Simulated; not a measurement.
# Al4I2La4, r2SCAN: a self-consistent calculation at fixed positions

Program: an electronic-structure code (development build), plane waves with its own PAW datasets. The cell is strained, with displaced atoms. It was generated, and needn't be a real material.

## Input

Lengths are in Å, energies in eV and positions fractional. Keys for the starting density, mixing and convergence are left out.

```yaml
crystal:
  lattice:
    - [4.307219, -0.130439, 0.138276]
    - [-2.266573, 3.853836, -0.010163]
    - [0.556832, 0.274231, 18.674385]
  atoms:
    - { symbol: Al, position: [0.623823, 0.332426, 0.007438] }
    - { symbol: Al, position: [0.408883, 0.698147, 0.507506] }
    - { symbol: Al, position: [0.69739, 0.311935, 0.490287] }
    - { symbol: Al, position: [0.399149, 0.690325, 0.985603] }
    - { symbol: I, position: [0.319075, 0.6652, 0.255514] }
    - { symbol: I, position: [0.738907, 0.353155, 0.75978] }
    - { symbol: La, position: [0.927025, 0.967687, 0.111097] }
    - { symbol: La, position: [0.027412, 0.004725, 0.609556] }
    - { symbol: La, position: [0.057562, 0.026004, 0.379986] }
    - { symbol: La, position: [0.92373, 0.028036, 0.880228] }
kpoints:
  mp_grid: { grid: [5, 5, 1], shift: [0.5, 0.0, 0.5] }
magnetization:
  spin_polarized: false
scf:
  occupations: { method: fermi_dirac }
  lower_state_search: "off"
hamiltonian:
  pseudopotentials: { kind: paw }
  xc: r2scan
basis:
  ecutwfc: 500
```

## Result

- Free energy: -42283.7204 eV per cell, -4228.3720 eV per atom (its zero depends on the PAW datasets)
- Energy extrapolated to zero smearing: -42283.6344 eV per cell
- Valence electrons: 90
- k-points at the start of the run: 13
- Spin: not polarised

Electrons near each atom are the smooth valence density's integral over a sphere (radii in Å: Al 1.40, I 1.40, La 1.40). The spheres may overlap, only waves up to 11 Å⁻¹ are summed, and the values aren't ionic charges.

| Atom | Electrons |
|---|---|
| Al 1 | 2.27 |
| Al 2 | 2.28 |
| Al 3 | 2.26 |
| Al 4 | 2.37 |
| I 5 | 15.15 |
| I 6 | 15.16 |
| La 7 | 8.18 |
| La 8 | 8.18 |
| La 9 | 8.17 |
| La 10 | 8.27 |

Long-wave Fourier components of the smooth valence density, as the integral over the cell of the density times exp(-iG·r), in electrons:

| h k l | d, Å | Re | Im |
|---|---|---|---|
| 0 0 1 | 18.639 | 0.38 | -0.03 |
| 0 0 2 | 9.320 | -16.4 | 3.69 |
| 0 0 3 | 6.213 | -1.42 | 0.51 |
| 0 0 4 | 4.660 | 6.03 | -8.06 |
| 1 -1 0 | 3.838 | 3.11 | 5.38 |
| 1 -1 1 | 3.789 | 15.2 | 0.93 |
| 0 1 0 | 3.782 | 6.65 | -0.06 |
| 0 1 1 | 3.731 | 19.7 | -1.07 |
| 1 -1 -1 | 3.730 | -16.2 | 6.56 |
| 0 0 5 | 3.728 | 1.58 | 0.09 |
| 0 1 -1 | 3.683 | -20.6 | 1.12 |
| 1 0 0 | 3.640 | 10.9 | 3.62 |
| 1 0 1 | 3.620 | -23.7 | 10.5 |
| 1 -1 2 | 3.599 | 15.0 | -3.81 |

This state isn't known to be the ground state.
